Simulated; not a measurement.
# Os8Si2Y2, LDA with spin-orbit coupling: a self-consistent calculation at fixed positions

Program: an electronic-structure code (development build), plane waves with its own PAW datasets. The cell is a known structure type with other elements put in, at an estimated volume. It was generated, and needn't be a real material.

## Input

Lengths are in Å, energies in eV and positions fractional. Keys for the starting density, mixing and convergence are left out.

```yaml
crystal:
  lattice:
    - [2.475596, 4.287855, 0.0]
    - [-2.475596, 4.287855, 0.0]
    - [0.0, 0.0, 7.641943]
  atoms:
    - { symbol: Os, position: [0.3333, 0.3334, 0.0] }
    - { symbol: Os, position: [0.6666, 0.6667, 0.0] }
    - { symbol: Si, position: [0.3333, 0.3334, 0.5] }
    - { symbol: Si, position: [0.6666, 0.6667, 0.5] }
    - { symbol: "Y", position: [0.0, 0.0, 0.0] }
    - { symbol: Os, position: [0.5, 0.5, 0.29] }
    - { symbol: Os, position: [0.5, 0.0, 0.29] }
    - { symbol: Os, position: [0.0, 0.5, 0.29] }
    - { symbol: Os, position: [0.0, 0.5, 0.71] }
    - { symbol: Os, position: [0.5, 0.0, 0.71] }
    - { symbol: Os, position: [0.5, 0.5, 0.71] }
    - { symbol: "Y", position: [0.0, 0.0, 0.5] }
kpoints:
  mp_grid: { grid: [4, 4, 3], shift: [0.0, 0.0, 0.5] }
magnetization:
  noncollinear: true
  spin_orbit: true
scf:
  occupations: { method: cold, width: 0.2248 }
hamiltonian:
  pseudopotentials: { kind: paw_fr }
  xc: lda
basis:
  ecutwfc: 420
```

## Result

- Free energy: -97873.6934 eV per cell, -8156.1411 eV per atom (its zero depends on the PAW datasets)
- Energy extrapolated to zero smearing: -97873.6832 eV per cell
- Valence electrons: 158
- k-points at the start of the run: 14
- Spin: spinor wavefunctions, with every site's spin moment under 0.01 μB

Electrons near each atom are the smooth valence density's integral over a sphere (radii in Å: Os 1.40, Si 1.40, Y 1.40). The spheres may overlap, only waves up to 11 Å⁻¹ are summed, and the values aren't ionic charges.

| Atom | Electrons |
|---|---|
| Os 1 | 15.21 |
| Os 2 | 15.21 |
| Si 3 | 6.67 |
| Si 4 | 6.67 |
| Y 5 | 9.21 |
| Os 6 | 16.03 |
| Os 7 | 16.04 |
| Os 8 | 16.04 |
| Os 9 | 16.04 |
| Os 10 | 16.04 |
| Os 11 | 16.03 |
| Y 12 | 9.46 |

Long-wave Fourier components of the smooth valence density, as its integral over the cell times exp(-iG·r), in electrons:

| h k l | d, Å | Re | Im |
|---|---|---|---|
| 0 0 1 | 7.642 | 0.65 | 0.00 |
| 0 1 0 | 4.288 | -23.3 | 0.00 |
| 1 0 0 | 4.288 | -23.3 | 0.00 |
| 1 1 0 | 4.288 | -23.3 | 0.00 |
| 0 0 2 | 3.821 | -19.0 | 0.00 |
| 0 1 1 | 3.739 | -3.69 | 0.00 |
| 0 1 -1 | 3.739 | -3.69 | 0.00 |
| 1 0 1 | 3.739 | -3.69 | 0.00 |
| 1 0 -1 | 3.739 | -3.69 | 0.00 |
| 1 1 1 | 3.739 | -3.68 | 0.00 |
| 1 1 -1 | 3.739 | -3.68 | 0.00 |
| 0 1 2 | 2.853 | 15.5 | 0.00 |
| 0 1 -2 | 2.853 | 15.5 | 0.00 |
| 1 0 2 | 2.853 | 15.5 | 0.00 |

This state isn't known to be the ground state.
